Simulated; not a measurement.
# Cd2Ta6, HSE06: a self-consistent calculation at fixed positions

Program: an electronic-structure code (development build), plane waves with its own PAW datasets. The cell is a known structure type with other elements put in, at an estimated volume. It was generated, and needn't be a real material.

## Input

Lengths are in Å, energies in eV and positions fractional. Keys for the starting density, mixing and convergence are left out.

```yaml
crystal:
  lattice:
    - [4.931336, 0.0, 0.0]
    - [-2.465668, 4.270665, 0.0]
    - [0.0, 0.0, 8.739363]
  atoms:
    - { symbol: Cd, position: [0.3333, 0.6667, 0.25] }
    - { symbol: Cd, position: [0.6666, 0.3333, 0.75] }
    - { symbol: Ta, position: [0.0, 0.0, 0.25] }
    - { symbol: Ta, position: [0.0, 0.0, 0.75] }
    - { symbol: Ta, position: [0.3333, 0.6667, 0.583] }
    - { symbol: Ta, position: [0.6666, 0.3333, 0.083] }
    - { symbol: Ta, position: [0.3333, 0.6667, 0.917] }
    - { symbol: Ta, position: [0.6667, 0.3334, 0.417] }
kpoints:
  mp_grid: { grid: [3, 3, 1], shift: [0, 0, 0] }
magnetization:
  spin_polarized: false
scf:
  occupations: { method: fermi_dirac }
hamiltonian:
  pseudopotentials: { kind: paw }
  xc: hse06
basis:
  ecutwfc: 420
```

## Result

The hybrid ran on the mesh above. Its free energy and density were then corrected to a 4×4×2 mesh, by adding the change that a PBE run showed between the two meshes.

- Free energy: -76105.4308 eV per cell, -9513.1788 eV per atom (its zero depends on the PAW datasets)
- Valence electrons: 118
- k-points at the start of the run: 5
- Spin: not polarised

Electrons near each atom are the smooth valence density's integral over a sphere (radii in Å: Cd 1.40, Ta 1.40). The spheres may overlap, only waves up to 11 Å⁻¹ are summed, and the values aren't ionic charges.

| Atom | Electrons |
|---|---|
| Cd 1 | 19.03 |
| Cd 2 | 19.03 |
| Ta 3 | 10.75 |
| Ta 4 | 10.75 |
| Ta 5 | 10.83 |
| Ta 6 | 10.83 |
| Ta 7 | 10.83 |
| Ta 8 | 10.83 |

Long-wave Fourier components of the smooth valence density, as its integral over the cell times exp(-iG·r), in electrons:

| h k l | d, Å | Re | Im |
|---|---|---|---|
| 0 0 2 | 4.370 | -32.6 | 0.00 |
| 0 1 0 | 4.271 | -16.2 | 0.00 |
| 1 0 0 | 4.271 | -16.2 | -0.01 |
| 1 -1 0 | 4.271 | -16.2 | -0.01 |
| 0 1 1 | 3.837 | 12.5 | 0.00 |
| 0 1 -1 | 3.837 | -12.5 | 0.00 |
| 1 0 1 | 3.837 | -12.5 | -0.01 |
| 1 0 -1 | 3.837 | 12.5 | 0.00 |
| 1 -1 1 | 3.837 | 12.5 | 0.00 |
| 1 -1 -1 | 3.837 | -12.5 | 0.00 |
| 0 1 2 | 3.054 | -5.93 | 0.00 |
| 0 1 -2 | 3.054 | -5.92 | 0.00 |
| 1 0 2 | 3.054 | -5.92 | 0.01 |
| 1 0 -2 | 3.054 | -5.91 | 0.00 |

This state isn't known to be the ground state.
